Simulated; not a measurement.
# VZn3ScSi2, a composed functional: a self-consistent calculation at fixed positions

Program: an electronic-structure code (development build), plane waves with its own PAW datasets. The cell is a stack of two films. It was generated, and needn't be a real material.

## Input

Lengths are in Å, energies in eV and positions fractional. Keys for the starting density, mixing and convergence are left out.

```yaml
crystal:
  lattice:
    - [3.740604, 0.054925, -0.010657]
    - [-0.056512, -3.920174, -0.015124]
    - [-0.022635, 0.031222, 8.14158]
  atoms:
    - { symbol: V, position: [0.902613, 0.751272, 0.370009] }
    - { symbol: Zn, position: [0.408078, 0.736212, 0.126388] }
    - { symbol: Zn, position: [0.891839, 0.253891, 0.12434] }
    - { symbol: Zn, position: [0.389706, 0.245407, 0.373006] }
    - { symbol: Sc, position: [0.402223, 0.611748, 0.7483] }
    - { symbol: Si, position: [0.895488, 0.116279, 0.882918] }
    - { symbol: Si, position: [0.901935, 0.113796, 0.619878] }
kpoints:
  mp_grid: { grid: [5, 5, 3], shift: [0.0, 0.0, 0.0] }
magnetization:
  spin_polarized: false
scf:
  occupations: { method: fermi_dirac }
  lower_state_search: "off"
hamiltonian:
  pseudopotentials: { kind: paw }
  xc: { exchange: { rpw86: 0.79, b88: 0.21 }, correlation: pbe }
basis:
  ecutwfc: 420
```

## Result

- Free energy: -16406.9033 eV per cell, -2343.8433 eV per atom (its zero depends on the PAW datasets)
- Energy extrapolated to zero smearing: -16406.8240 eV per cell
- Valence electrons: 68
- k-points at the start of the run: 38
- Spin: not polarised

Electrons near each atom are the smooth valence density's integral over a sphere (radii in Å: V 1.40, Zn 1.40, Sc 1.40, Si 1.40). The spheres may overlap, only waves up to 11 Å⁻¹ are summed, and the values aren't ionic charges.

| Atom | Electrons |
|---|---|
| V 1 | 12.01 |
| Zn 2 | 11.26 |
| Zn 3 | 11.67 |
| Zn 4 | 11.38 |
| Sc 5 | 9.50 |
| Si 6 | 3.82 |
| Si 7 | 3.57 |

Long-wave Fourier components of the smooth valence density, as its integral over the cell times exp(-iG·r), in electrons:

| h k l | d, Å | Re | Im |
|---|---|---|---|
| 0 0 1 | 8.141 | -0.31 | -18.4 |
| 0 0 2 | 4.071 | -8.49 | 0.14 |
| 0 1 0 | 3.919 | -3.60 | 2.65 |
| 1 0 0 | 3.739 | -3.08 | -1.83 |
| 0 1 -1 | 3.542 | 1.96 | 3.11 |
| 0 1 1 | 3.520 | -3.78 | -3.48 |
| 1 0 -1 | 3.406 | -3.36 | 5.18 |
| 1 0 1 | 3.391 | 2.49 | -2.83 |
| 0 1 -2 | 2.834 | 4.34 | -5.79 |
| 0 1 2 | 2.812 | 5.00 | -3.09 |
| 1 0 -2 | 2.762 | 3.57 | 2.70 |
| 1 0 2 | 2.746 | 6.04 | 4.11 |
| 1 -1 0 | 2.746 | 2.34 | 7.80 |
| 0 0 3 | 2.714 | 0.67 | -26.1 |

This state isn't known to be the ground state.
